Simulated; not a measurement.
# F12Y2Cs4SrNa, a composed functional: a self-consistent calculation at fixed positions

Program: an electronic-structure code (development build), plane waves with its own PAW datasets. The cell is a crystal's, with a point defect. It was generated, and needn't be a real material.

## Input

Lengths are in Å, energies in eV and positions fractional. Keys for the starting density, mixing and convergence are left out.

```yaml
crystal:
  lattice:
    - [-4.183875, 8.483432, 4.447746]
    - [4.277762, 0.014298, 4.513038]
    - [4.54517, 4.548918, -0.25311]
  atoms:
    - { symbol: F, position: [0.375606, 0.630794, 0.24115] }
    - { symbol: F, position: [0.8718, 0.114118, 0.261852] }
    - { symbol: F, position: [0.121341, 0.871121, 0.248278] }
    - { symbol: F, position: [0.622657, 0.379897, 0.24704] }
    - { symbol: F, position: [0.128355, 0.87534, 0.747833] }
    - { symbol: F, position: [0.619206, 0.374974, 0.747692] }
    - { symbol: F, position: [0.371258, 0.616928, 0.752974] }
    - { symbol: F, position: [0.869129, 0.115693, 0.752658] }
    - { symbol: F, position: [0.125209, 0.366506, 0.7522] }
    - { symbol: F, position: [0.627703, 0.88598, 0.751835] }
    - { symbol: F, position: [0.379381, 0.121993, 0.251785] }
    - { symbol: F, position: [0.878926, 0.61875, 0.24878] }
    - { symbol: "Y", position: [0.998846, 0.99933, 0.998898] }
    - { symbol: "Y", position: [0.501739, 0.498916, 0.991918] }
    - { symbol: Cs, position: [0.121509, 0.373172, 0.246892] }
    - { symbol: Cs, position: [0.62735, 0.861428, 0.240505] }
    - { symbol: Cs, position: [0.374736, 0.125997, 0.755574] }
    - { symbol: Cs, position: [0.872087, 0.622233, 0.74596] }
    - { symbol: Sr, position: [0.248256, 0.741503, 0.505068] }
    - { symbol: Na, position: [0.751334, 0.25543, 0.488494] }
kpoints:
  mp_grid: { grid: [2, 4, 4], shift: [0.0, 0.0, 0.5] }
magnetization:
  spin_polarized: false
scf:
  occupations: { method: fermi_dirac }
  lower_state_search: "off"
hamiltonian:
  pseudopotentials: { kind: paw }
  xc: { exchange: rpbe, correlation: lda }
basis:
  ecutwfc: 420
```

## Result

- Free energy: -45735.4846 eV per cell, -2286.7742 eV per atom (its zero depends on the PAW datasets)
- Energy extrapolated to zero smearing: -45735.3677 eV per cell
- Valence electrons: 161
- k-points at the start of the run: 16
- Spin: not polarised

Electrons near each atom are the smooth valence density's integral over a sphere (radii in Å: F 0.96, Y 1.40, Cs 1.40, Sr 1.40, Na 1.40). The spheres may overlap, only waves up to 11 Å⁻¹ are summed, and the values aren't ionic charges.

| Atom | Electrons |
|---|---|
| F 1 | 6.79 |
| F 2 | 6.76 |
| F 3 | 6.79 |
| F 4 | 6.76 |
| F 5 | 6.80 |
| F 6 | 6.77 |
| F 7 | 6.80 |
| F 8 | 6.75 |
| F 9 | 6.77 |
| F 10 | 6.73 |
| F 11 | 6.76 |
| F 12 | 6.74 |
| Y 13 | 9.05 |
| Y 14 | 9.07 |
| Cs 15 | 6.77 |
| Cs 16 | 6.76 |
| Cs 17 | 6.77 |
| Cs 18 | 6.76 |
| Sr 19 | 8.42 |
| Na 20 | 8.58 |

Long-wave Fourier components of the smooth valence density, as its integral over the cell times exp(-iG·r), in electrons:

| h k l | d, Å | Re | Im |
|---|---|---|---|
| 1 0 0 | 9.995 | -0.08 | 0.21 |
| 1 0 1 | 5.522 | 0.07 | -1.66 |
| 0 1 0 | 5.494 | -0.33 | -0.19 |
| 0 0 1 | 5.471 | 1.90 | 0.14 |
| 0 1 1 | 5.312 | 1.11 | 1.48 |
| 1 1 1 | 5.085 | -1.08 | -0.01 |
| 1 -1 0 | 5.045 | 1.51 | -0.02 |
| 2 0 0 | 4.998 | 0.76 | -0.07 |
| 1 1 0 | 4.612 | 33.6 | 1.33 |
| 2 0 1 | 4.377 | 33.6 | -1.76 |
| 1 -1 -1 | 4.376 | 33.7 | -0.66 |
| 1 0 -1 | 4.301 | -2.08 | -0.73 |
| 2 1 1 | 4.018 | 1.67 | -2.68 |
| 2 -1 0 | 3.909 | -0.32 | -0.10 |

This state isn't known to be the ground state.
